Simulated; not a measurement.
# Ni2B2, r2SCAN0: a self-consistent calculation at fixed positions

Program: an electronic-structure code (development build), plane waves with its own PAW datasets. The cell matches entry 9008947 of the Crystallography Open Database, at 1.006 times its volume per atom.

## Input

Lengths are in Å, energies in eV and positions fractional. Keys for the starting density, mixing and convergence are left out.

```yaml
crystal:
  lattice:
    - [2.930332, 0.0, 0.0]
    - [1.465166, -3.704741, 0.0]
    - [0.0, 0.0, -2.971407]
  atoms:
    - { symbol: Ni, position: [0.146, 0.708, 0.75] }
    - { symbol: Ni, position: [0.854, 0.292, 0.25] }
    - { symbol: B, position: [0.44, 0.12, 0.75] }
    - { symbol: B, position: [0.56, 0.88, 0.25] }
kpoints:
  mp_grid: { grid: [5, 3, 4], shift: [0, 0, 0] }
magnetization:
  spin_polarized: false
scf:
  occupations: { method: methfessel_paxton, width: 0.0148 }
hamiltonian:
  pseudopotentials: { kind: paw }
  xc: r2scan0
basis:
  ecutwfc: 500
```

## Result

The hybrid ran on the mesh above. Its free energy and density were then corrected to a 7×5×6 mesh, by adding the change that an r2SCAN run showed between the two meshes.

- Free energy: -11998.2810 eV per cell, -2999.5703 eV per atom (its zero depends on the PAW datasets)
- Valence electrons: 42
- k-points at the start of the run: 24
- Spin: not polarised

Electrons near each atom are the smooth valence density's integral over a sphere (radii in Å: Ni 1.38, B 1.15). The spheres may overlap, only waves up to 11 Å⁻¹ are summed, and the values aren't ionic charges.

| Atom | Electrons |
|---|---|
| Ni 1 | 18.43 |
| Ni 2 | 18.43 |
| B 3 | 3.34 |
| B 4 | 3.34 |

Long-wave Fourier components of the smooth valence density, as its integral over the cell times exp(-iG·r), in electrons:

| h k l | d, Å | Re | Im |
|---|---|---|---|
| 0 1 0 | 3.705 | -5.17 | 0.00 |
| 1 0 0 | 2.725 | 13.7 | 0.00 |
| 1 1 0 | 2.725 | 13.7 | 0.00 |
| 0 1 1 | 2.318 | -21.7 | 0.00 |
| 0 1 -1 | 2.318 | 21.7 | 0.00 |
| 1 0 1 | 2.008 | 17.1 | 0.00 |
| 1 0 -1 | 2.008 | -17.1 | 0.00 |
| 1 1 1 | 2.008 | -17.1 | 0.00 |
| 1 1 -1 | 2.008 | 17.1 | 0.00 |
| 1 2 0 | 1.889 | -18.9 | 0.00 |
| 1 -1 0 | 1.889 | -18.9 | 0.00 |
| 0 2 0 | 1.852 | -16.8 | 0.00 |
| 1 2 1 | 1.594 | -6.57 | 0.00 |
| 1 2 -1 | 1.594 | 6.57 | 0.00 |

This state isn't known to be the ground state.
